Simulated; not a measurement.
# O10Mo2V2, PBE: a self-consistent calculation at fixed positions

Program: an electronic-structure code (development build), plane waves with its own PAW datasets. The cell is disordered. It was generated, and needn't be a real material.

## Input

Lengths are in Å, energies in eV and positions fractional. Keys for the starting density, mixing and convergence are left out.

```yaml
crystal:
  lattice:
    - [5.167083, -0.102274, -0.018976]
    - [1.189137, 5.759309, 0.683511]
    - [-0.291504, -0.250845, 7.069346]
  atoms:
    - { symbol: O, position: [0.578296, 0.227379, 0.471882] }
    - { symbol: O, position: [0.020045, 0.954008, 0.615657] }
    - { symbol: O, position: [0.439865, 0.804511, 0.274119] }
    - { symbol: O, position: [0.906369, 0.156289, 0.341152] }
    - { symbol: O, position: [0.283627, 0.06593, 0.412649] }
    - { symbol: O, position: [0.177442, 0.596812, 0.742059] }
    - { symbol: O, position: [0.969952, 0.293213, 0.766199] }
    - { symbol: O, position: [0.759809, 0.873886, 0.406658] }
    - { symbol: O, position: [0.583288, 0.527585, 0.569974] }
    - { symbol: O, position: [0.648063, 0.493765, 0.300039] }
    - { symbol: Mo, position: [0.135228, 0.515439, 0.383025] }
    - { symbol: Mo, position: [0.538794, 0.903678, 0.733835] }
    - { symbol: V, position: [0.495489, 0.195997, 0.099222] }
    - { symbol: V, position: [0.057585, 0.88066, 0.009878] }
kpoints:
  mp_grid: { grid: [4, 3, 3], shift: [0.5, 0.0, 0.5] }
magnetization:
  spin_polarized: false
scf:
  occupations: { method: fermi_dirac }
  lower_state_search: "off"
hamiltonian:
  pseudopotentials: { kind: paw }
  xc: pbe
basis:
  ecutwfc: 420
```

## Result

- Free energy: -21364.5440 eV per cell, -1526.0389 eV per atom (its zero depends on the PAW datasets)
- Energy extrapolated to zero smearing: -21364.1788 eV per cell
- Valence electrons: 114
- k-points at the start of the run: 18
- Spin: not polarised

Electrons near each atom are the smooth valence density's integral over a sphere (radii in Å: O 0.95, Mo 1.40, V 1.40). The spheres may overlap, only waves up to 11 Å⁻¹ are summed, and the values aren't ionic charges.

| Atom | Electrons |
|---|---|
| O 1 | 5.28 |
| O 2 | 5.22 |
| O 3 | 5.28 |
| O 4 | 5.26 |
| O 5 | 5.28 |
| O 6 | 5.24 |
| O 7 | 5.17 |
| O 8 | 5.27 |
| O 9 | 5.24 |
| O 10 | 5.29 |
| Mo 11 | 11.79 |
| Mo 12 | 11.83 |
| V 13 | 11.36 |
| V 14 | 11.37 |

Long-wave Fourier components of the smooth valence density, as its integral over the cell times exp(-iG·r), in electrons:

| h k l | d, Å | Re | Im |
|---|---|---|---|
| 0 0 1 | 7.049 | -19.0 | -8.74 |
| 0 1 0 | 5.803 | 12.8 | 1.78 |
| 1 0 0 | 5.074 | -4.85 | -3.51 |
| 0 1 1 | 4.672 | 1.54 | 5.25 |
| 0 1 -1 | 4.310 | 18.0 | -3.57 |
| 1 0 -1 | 4.237 | 2.14 | -10.1 |
| 1 1 0 | 4.227 | 3.19 | 8.44 |
| 1 0 1 | 4.009 | 2.73 | 0.54 |
| 1 1 1 | 3.643 | 8.58 | 3.55 |
| 1 1 -1 | 3.607 | -1.45 | 7.70 |
| 0 0 2 | 3.525 | -3.65 | 7.87 |
| 1 -1 0 | 3.511 | -7.22 | -2.03 |
| 1 -1 -1 | 3.262 | 7.85 | -10.1 |
| 0 1 2 | 3.128 | 6.20 | -11.0 |

This state isn't known to be the ground state.
